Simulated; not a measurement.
# PuSn3, PBE: a self-consistent calculation at fixed positions

Program: an electronic-structure code (development build), plane waves with its own PAW datasets. The cell matches entry 1537745 of the Crystallography Open Database, at 1.004 times its volume per atom.

## Input

Lengths are in Å, energies in eV and positions fractional. Keys for the starting density, mixing and convergence are left out.

```yaml
crystal:
  lattice:
    - [4.636182, 0.0, 0.0]
    - [0.0, 4.636182, 0.0]
    - [0.0, 0.0, 4.636182]
  atoms:
    - { symbol: Pu, position: [0.0, 0.0, 0.0] }
    - { symbol: Sn, position: [0.0, 0.5, 0.5] }
    - { symbol: Sn, position: [0.5, 0.0, 0.5] }
    - { symbol: Sn, position: [0.5, 0.5, 0.0] }
kpoints:
  mp_grid: { grid: [4, 4, 4], shift: [0.0, 0.0, 0.0] }
magnetization:
  spin_polarized: false
scf:
  occupations: { method: fermi_dirac }
  lower_state_search: "off"
hamiltonian:
  pseudopotentials: { kind: paw }
  xc: pbe
basis:
  ecutwfc: 420
```

## Result

- Free energy: -33143.9291 eV per cell, -8285.9823 eV per atom (its zero depends on the PAW datasets)
- Energy extrapolated to zero smearing: -33143.6816 eV per cell
- Valence electrons: 58
- k-points at the start of the run: 10
- Spin: not polarised

Electrons near each atom are the smooth valence density's integral over a sphere (radii in Å: Pu 1.40, Sn 1.40). The spheres may overlap, only waves up to 11 Å⁻¹ are summed, and the values aren't ionic charges.

| Atom | Electrons |
|---|---|
| Pu 1 | 13.26 |
| Sn 2 | 12.26 |
| Sn 3 | 12.26 |
| Sn 4 | 12.26 |

Long-wave Fourier components of the smooth valence density, as the integral over the cell of the density times exp(-iG·r), in electrons:

| h k l | d, Å | Re | Im |
|---|---|---|---|
| 0 0 1 | 4.636 | 0.44 | 0.00 |
| 0 1 0 | 4.636 | 0.44 | 0.00 |
| 1 0 0 | 4.636 | 0.44 | 0.00 |
| 0 1 1 | 3.278 | -0.60 | 0.00 |
| 0 1 -1 | 3.278 | -0.60 | 0.00 |
| 1 0 1 | 3.278 | -0.60 | 0.00 |
| 1 0 -1 | 3.278 | -0.60 | 0.00 |
| 1 1 0 | 3.278 | -0.60 | 0.00 |
| 1 -1 0 | 3.278 | -0.60 | 0.00 |
| 1 1 1 | 2.677 | 28.2 | 0.00 |
| 1 1 -1 | 2.677 | 28.2 | 0.00 |
| 1 -1 1 | 2.677 | 28.2 | 0.00 |
| 1 -1 -1 | 2.677 | 28.2 | 0.00 |
| 0 0 2 | 2.318 | 23.6 | 0.00 |

This state isn't known to be the ground state.
